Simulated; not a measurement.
# Er2Sb2, PBE: a self-consistent calculation at fixed positions

Program: an electronic-structure code (development build), plane waves with its own PAW datasets. The cell is disordered. It was generated, and needn't be a real material.

## Input

Lengths are in Å, energies in eV and positions fractional. Keys for the starting density, mixing and convergence are left out.

```yaml
crystal:
  lattice:
    - [5.537168, 0.257212, -0.029575]
    - [0.53165, 4.806211, -0.265302]
    - [-0.394912, -0.12489, 4.321622]
  atoms:
    - { symbol: Er, position: [0.068127, 0.813549, 0.240297] }
    - { symbol: Er, position: [0.530628, 0.854347, 0.799222] }
    - { symbol: Sb, position: [0.541957, 0.339745, 0.308306] }
    - { symbol: Sb, position: [0.881658, 0.294754, 0.821731] }
kpoints:
  mp_grid: { grid: [4, 4, 4], shift: [0.0, 0.5, 0.5] }
magnetization:
  spin_polarized: false
scf:
  occupations: { method: fermi_dirac }
  lower_state_search: "off"
hamiltonian:
  pseudopotentials: { kind: paw }
  xc: pbe
basis:
  ecutwfc: 420
```

## Result

- Free energy: -37142.9884 eV per cell, -9285.7471 eV per atom (its zero depends on the PAW datasets)
- Energy extrapolated to zero smearing: -37142.4636 eV per cell
- Valence electrons: 74
- k-points at the start of the run: 32
- Spin: not polarised

Electrons near each atom are the smooth valence density's integral over a sphere (radii in Å: Er 1.40, Sb 1.40). The spheres may overlap, only waves up to 11 Å⁻¹ are summed, and the values aren't ionic charges.

| Atom | Electrons |
|---|---|
| Er 1 | 20.02 |
| Er 2 | 20.09 |
| Sb 3 | 13.21 |
| Sb 4 | 13.24 |

Long-wave Fourier components of the smooth valence density, as its integral over the cell times exp(-iG·r), in electrons:

| h k l | d, Å | Re | Im |
|---|---|---|---|
| 1 0 0 | 5.456 | -4.25 | 7.46 |
| 0 1 0 | 4.769 | 8.50 | 9.71 |
| 0 0 1 | 4.307 | 7.31 | -1.12 |
| 1 1 0 | 3.887 | 12.3 | -2.04 |
| 1 0 -1 | 3.529 | 16.1 | 16.3 |
| 1 -1 0 | 3.353 | -12.7 | -5.76 |
| 0 1 -1 | 3.330 | 0.67 | -1.86 |
| 1 0 1 | 3.250 | -9.96 | -10.8 |
| 1 1 -1 | 3.083 | -35.8 | 16.0 |
| 0 1 1 | 3.077 | 6.90 | 8.41 |
| 2 0 0 | 2.728 | 29.4 | -11.4 |
| 1 1 1 | 2.722 | 26.4 | -29.4 |
| 1 -1 1 | 2.651 | -41.2 | -6.25 |
| 1 -1 -1 | 2.641 | 29.8 | 20.8 |

This state isn't known to be the ground state.
